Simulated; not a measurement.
# F4Cs2Ag, PBE: a self-consistent calculation at fixed positions

Program: an electronic-structure code (development build), plane waves with its own PAW datasets. The cell is strained, with displaced atoms. It was generated, and needn't be a real material.

## Input

Lengths are in Å, energies in eV and positions fractional. Keys for the starting density, mixing and convergence are left out.

```yaml
crystal:
  lattice:
    - [0.007542, 4.45786, -0.100067]
    - [4.730955, 0.007542, 0.045986]
    - [2.298016, 2.387706, -7.392206]
  atoms:
    - { symbol: F, position: [0.144544, 0.196739, 0.672162] }
    - { symbol: F, position: [0.845276, 0.81589, 0.299174] }
    - { symbol: Cs, position: [0.305638, 0.361042, 0.262431] }
    - { symbol: Cs, position: [0.677325, 0.614182, 0.721737] }
    - { symbol: F, position: [0.499004, 0.001354, 0.000536] }
    - { symbol: F, position: [0.024277, 0.486658, 0.985176] }
    - { symbol: Ag, position: [0.00978, 0.033708, 0.985033] }
kpoints:
  mp_grid: { grid: [4, 4, 3], shift: [0.5, 0.0, 0.5] }
magnetization:
  spin_polarized: false
scf:
  occupations: { method: fermi_dirac, width: 0.0305 }
  lower_state_search: "off"
hamiltonian:
  pseudopotentials: { kind: paw }
  xc: pbe
basis:
  ecutwfc: 420
```

## Result

- Free energy: -22168.6383 eV per cell, -3166.9483 eV per atom (its zero depends on the PAW datasets)
- Energy extrapolated to zero smearing: -22168.6268 eV per cell
- Valence electrons: 65
- k-points at the start of the run: 24
- Spin: not polarised

Electrons near each atom are the smooth valence density's integral over a sphere (radii in Å: F 0.96, Cs 1.40, Ag 1.40). The spheres may overlap, only waves up to 11 Å⁻¹ are summed, and the values aren't ionic charges.

| Atom | Electrons |
|---|---|
| F 1 | 6.63 |
| F 2 | 6.62 |
| Cs 3 | 6.71 |
| Cs 4 | 6.71 |
| F 5 | 6.64 |
| F 6 | 6.66 |
| Ag 7 | 17.80 |

Long-wave Fourier components of the smooth valence density, as its integral over the cell times exp(-iG·r), in electrons:

| h k l | d, Å | Re | Im |
|---|---|---|---|
| 0 0 1 | 7.359 | 23.8 | 1.66 |
| 0 1 0 | 4.529 | 12.3 | -4.60 |
| 0 1 1 | 4.478 | 18.0 | -3.37 |
| 1 0 1 | 4.316 | 13.0 | 0.00 |
| 1 0 0 | 4.213 | 18.5 | -1.90 |
| 0 0 2 | 3.679 | 9.28 | 1.39 |
| 0 1 -1 | 3.439 | 7.37 | -2.38 |
| 0 1 2 | 3.373 | 9.24 | -2.35 |
| 1 0 2 | 3.372 | 6.56 | 0.15 |
| 1 1 1 | 3.249 | 19.5 | -0.31 |
| 1 -1 0 | 3.237 | 19.4 | 3.87 |
| 1 0 -1 | 3.229 | 8.34 | -2.82 |
| 1 -1 1 | 3.013 | -4.02 | 2.72 |
| 1 1 2 | 2.993 | -0.22 | -1.91 |

This state isn't known to be the ground state.
